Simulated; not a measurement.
# S2Ce2Te2, r2SCANh: a self-consistent calculation at fixed positions

Program: an electronic-structure code (development build), plane waves with its own PAW datasets. The cell is a known structure type with other elements put in, then strained and with its atoms displaced. It was generated, and needn't be a real material.

## Input

Lengths are in Å, energies in eV and positions fractional. Keys for the starting density, mixing and convergence are left out.

```yaml
crystal:
  lattice:
    - [4.264533, 0.001162, -0.009361]
    - [0.001162, 4.427552, -0.035541]
    - [-0.016288, -0.061839, 7.729958]
  atoms:
    - { symbol: S, position: [0.23924, 0.241649, 0.646616] }
    - { symbol: S, position: [0.738934, 0.743154, 0.354323] }
    - { symbol: Ce, position: [0.25727, 0.245447, 0.227766] }
    - { symbol: Ce, position: [0.756519, 0.731965, 0.772357] }
    - { symbol: Te, position: [0.742232, 0.272413, 0.00151] }
    - { symbol: Te, position: [0.261249, 0.730658, 0.001546] }
kpoints:
  mp_grid: { grid: [3, 3, 1], shift: [0, 0, 0] }
magnetization:
  spin_polarized: false
scf:
  occupations: { method: fermi_dirac }
hamiltonian:
  pseudopotentials: { kind: paw }
  xc: r2scanh
basis:
  ecutwfc: 500
```

## Result

The hybrid ran on the mesh above. Its free energy and density were then corrected to a 4×4×3 mesh, by adding the change that an r2SCAN run showed between the two meshes.

- Free energy: -28984.1195 eV per cell, -4830.6866 eV per atom (its zero depends on the PAW datasets)
- Valence electrons: 68
- k-points at the start of the run: 5
- Spin: not polarised

Electrons near each atom are the smooth valence density's integral over a sphere (radii in Å: S 1.32, Ce 1.40, Te 1.40). The spheres may overlap, only waves up to 11 Å⁻¹ are summed, and the values aren't ionic charges.

| Atom | Electrons |
|---|---|
| S 1 | 5.22 |
| S 2 | 5.22 |
| Ce 3 | 9.45 |
| Ce 4 | 9.44 |
| Te 5 | 14.63 |
| Te 6 | 14.63 |

Long-wave Fourier components of the smooth valence density, as its integral over the cell times exp(-iG·r), in electrons:

| h k l | d, Å | Re | Im |
|---|---|---|---|
| 0 0 1 | 7.729 | 25.4 | -0.26 |
| 0 1 0 | 4.427 | -3.79 | -0.01 |
| 1 0 0 | 4.264 | -1.48 | 0.01 |
| 0 1 -1 | 3.868 | 3.57 | 0.60 |
| 0 0 2 | 3.865 | 8.54 | -0.42 |
| 0 1 1 | 3.815 | -9.59 | -0.57 |
| 1 0 -1 | 3.741 | 5.11 | -0.96 |
| 1 0 1 | 3.727 | -7.72 | 0.95 |
| 1 1 0 | 3.072 | 4.41 | -1.29 |
| 1 -1 0 | 3.071 | -4.14 | -0.93 |
| 0 1 -2 | 2.935 | 5.56 | 0.47 |
| 0 1 2 | 2.889 | -9.43 | -0.29 |
| 1 0 -2 | 2.870 | 6.21 | 0.24 |
| 1 1 -1 | 2.869 | 19.4 | 0.11 |

This state isn't known to be the ground state.
